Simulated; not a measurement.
# CoNbSi, PBE: a self-consistent calculation at fixed positions

Program: an electronic-structure code (development build), plane waves with its own PAW datasets. The cell is a known structure type with other elements put in, at an estimated volume. It was generated, and needn't be a real material.

## Input

Lengths are in Å, energies in eV and positions fractional. Keys for the starting density, mixing and convergence are left out.

```yaml
crystal:
  lattice:
    - [0.0, 2.771982, 2.771982]
    - [2.771982, 0.0, 2.771982]
    - [2.771982, 2.771982, 0.0]
  atoms:
    - { symbol: Co, position: [0.5, 0.5, 0.5] }
    - { symbol: Nb, position: [0.0, 0.0, 0.0] }
    - { symbol: Si, position: [0.25, 0.25, 0.25] }
kpoints:
  mp_grid: { grid: [6, 6, 6], shift: [0.0, 0.0, 0.0] }
magnetization:
  spin_polarized: false
scf:
  occupations: { method: fermi_dirac }
  lower_state_search: "off"
hamiltonian:
  pseudopotentials: { kind: paw }
  xc: pbe
basis:
  ecutwfc: 420
```

## Result

- Free energy: -10313.9845 eV per cell, -3437.9948 eV per atom (its zero depends on the PAW datasets)
- Energy extrapolated to zero smearing: -10313.9244 eV per cell
- Valence electrons: 34
- k-points at the start of the run: 16
- Spin: not polarised

Electrons near each atom are the smooth valence density's integral over a sphere (radii in Å: Co 1.39, Nb 1.40, Si 1.40). The spheres may overlap, only waves up to 11 Å⁻¹ are summed, and the values aren't ionic charges.

| Atom | Electrons |
|---|---|
| Co 1 | 17.03 |
| Nb 2 | 11.66 |
| Si 3 | 4.36 |

Long-wave Fourier components of the smooth valence density, as the integral over the cell of the density times exp(-iG·r), in electrons:

| h k l | d, Å | Re | Im |
|---|---|---|---|
| 0 0 1 | 3.201 | -5.77 | -1.32 |
| 0 1 0 | 3.201 | -5.77 | -1.32 |
| 1 0 0 | 3.201 | -5.77 | -1.32 |
| 1 1 1 | 3.201 | -5.77 | 1.32 |
| 0 1 1 | 2.772 | 17.3 | 0.00 |
| 1 0 1 | 2.772 | 17.3 | 0.00 |
| 1 1 0 | 2.772 | 17.3 | 0.00 |
| 0 1 -1 | 1.960 | 12.9 | 0.00 |
| 1 0 -1 | 1.960 | 12.9 | 0.00 |
| 1 1 2 | 1.960 | 12.9 | 0.00 |
| 1 -1 0 | 1.960 | 12.9 | 0.00 |
| 1 2 1 | 1.960 | 12.9 | 0.00 |
| 2 1 1 | 1.960 | 12.9 | 0.00 |
| 0 1 2 | 1.672 | -5.49 | -0.23 |

This state isn't known to be the ground state. Spin polarisation was switched off, and a magnetic state may lie much lower.
